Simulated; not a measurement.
# SePbLi2, r2SCAN: a self-consistent calculation at fixed positions

Program: an electronic-structure code (development build), plane waves with its own PAW datasets. The cell is a known structure type with other elements put in, then strained and with its atoms displaced. It was generated, and needn't be a real material.

## Input

Lengths are in Å, energies in eV and positions fractional. Keys for the starting density, mixing and convergence are left out.

```yaml
crystal:
  lattice:
    - [-0.112406, 3.350976, 3.403586]
    - [3.377973, -0.104768, 3.395948]
    - [3.428183, 3.393548, -0.154978]
  atoms:
    - { symbol: Se, position: [0.947001, 0.011077, 0.004999] }
    - { symbol: Pb, position: [0.479643, 0.503494, 0.505065] }
    - { symbol: Li, position: [0.230934, 0.258209, 0.255627] }
    - { symbol: Li, position: [0.766151, 0.738361, 0.739919] }
kpoints:
  mp_grid: { grid: [5, 5, 5], shift: [0.5, 0.5, 0.0] }
magnetization:
  spin_polarized: false
scf:
  occupations: { method: fermi_dirac, width: 0.0199 }
  lower_state_search: "off"
hamiltonian:
  pseudopotentials: { kind: paw }
  xc: r2scan
basis:
  ecutwfc: 500
```

## Result

- Free energy: -17811.0214 eV per cell, -4452.7553 eV per atom (its zero depends on the PAW datasets)
- Energy extrapolated to zero smearing: -17811.0196 eV per cell
- Valence electrons: 36
- k-points at the start of the run: 63
- Spin: not polarised

Electrons near each atom are the smooth valence density's integral over a sphere (radii in Å: Se 1.40, Pb 1.40, Li 1.40). The spheres may overlap, only waves up to 11 Å⁻¹ are summed, and the values aren't ionic charges.

| Atom | Electrons |
|---|---|
| Se 1 | 14.85 |
| Pb 2 | 12.04 |
| Li 3 | 2.55 |
| Li 4 | 2.58 |

Long-wave Fourier components of the smooth valence density, as its integral over the cell times exp(-iG·r), in electrons:

| h k l | d, Å | Re | Im |
|---|---|---|---|
| 0 0 1 | 4.081 | 2.90 | -0.09 |
| 1 0 0 | 4.015 | 3.00 | 2.93 |
| 0 1 0 | 4.005 | 2.83 | -0.67 |
| 1 1 1 | 3.845 | 2.91 | 2.17 |
| 1 1 0 | 3.472 | 16.1 | 3.95 |
| 0 1 1 | 3.456 | 16.5 | -1.76 |
| 1 0 1 | 3.422 | 15.8 | 4.26 |
| 1 0 -1 | 2.510 | 18.1 | 4.32 |
| 0 1 -1 | 2.492 | 18.8 | -0.31 |
| 1 -1 0 | 2.456 | 17.6 | 4.51 |
| 1 1 2 | 2.408 | 17.9 | 2.22 |
| 1 2 1 | 2.393 | 17.9 | 1.91 |
| 2 1 1 | 2.386 | 16.4 | 6.12 |
| 1 1 -1 | 2.140 | 3.47 | 1.75 |

This state isn't known to be the ground state.
